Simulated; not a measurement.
# Yb2N2Re, PBE: a self-consistent calculation at fixed positions

Program: an electronic-structure code (development build), plane waves with its own PAW datasets. The cell is a crystal's, with a point defect. It was generated, and needn't be a real material.

## Input

Lengths are in Å, energies in eV and positions fractional. Keys for the starting density, mixing and convergence are left out.

```yaml
crystal:
  lattice:
    - [0.11288, 3.889921, -0.013747]
    - [3.597177, 0.11288, -0.006497]
    - [1.865886, 2.024374, -6.250002]
  atoms:
    - { symbol: Yb, position: [0.971419, 0.993425, 0.037374] }
    - { symbol: "N", position: [0.232104, 0.70802, 0.49669] }
    - { symbol: "N", position: [0.753166, 0.234207, 0.543676] }
    - { symbol: Re, position: [0.391812, 0.367241, 0.311308] }
    - { symbol: Yb, position: [0.645214, 0.668345, 0.686401] }
kpoints:
  mp_grid: { grid: [5, 5, 3], shift: [0.0, 0.0, 0.0] }
magnetization:
  spin_polarized: false
scf:
  occupations: { method: methfessel_paxton, width: 0.074 }
  lower_state_search: "off"
hamiltonian:
  pseudopotentials: { kind: paw }
  xc: pbe
basis:
  ecutwfc: 420
```

## Result

- Free energy: -39223.4525 eV per cell, -7844.6905 eV per atom (its zero depends on the PAW datasets)
- Energy extrapolated to zero smearing: -39223.4520 eV per cell
- Valence electrons: 73
- k-points at the start of the run: 38
- Spin: not polarised

Electrons near each atom are the smooth valence density's integral over a sphere (radii in Å: Yb 1.40, N 1.02, Re 1.40). The spheres may overlap, only waves up to 11 Å⁻¹ are summed, and the values aren't ionic charges.

| Atom | Electrons |
|---|---|
| Yb 1 | 22.08 |
| N 2 | 4.82 |
| N 3 | 4.86 |
| Re 4 | 13.49 |
| Yb 5 | 22.71 |

Long-wave Fourier components of the smooth valence density, as its integral over the cell times exp(-iG·r), in electrons:

| h k l | d, Å | Re | Im |
|---|---|---|---|
| 0 0 1 | 6.240 | -1.29 | 4.04 |
| 1 0 1 | 3.716 | 4.65 | -7.53 |
| 1 0 0 | 3.701 | -0.49 | 11.8 |
| 0 1 1 | 3.455 | 4.08 | -8.86 |
| 0 1 0 | 3.449 | 1.99 | 9.17 |
| 0 0 2 | 3.120 | 3.85 | -15.8 |
| 1 0 2 | 2.849 | 41.0 | -7.53 |
| 1 0 -1 | 2.829 | 36.9 | 6.84 |
| 0 1 2 | 2.723 | 34.0 | -9.70 |
| 1 1 1 | 2.720 | 31.5 | -4.04 |
| 0 1 -1 | 2.715 | 36.4 | 3.30 |
| 1 -1 0 | 2.562 | 30.2 | 3.96 |
| 1 1 2 | 2.501 | 8.75 | 5.20 |
| 1 1 0 | 2.487 | 14.5 | -2.44 |

This state isn't known to be the ground state.
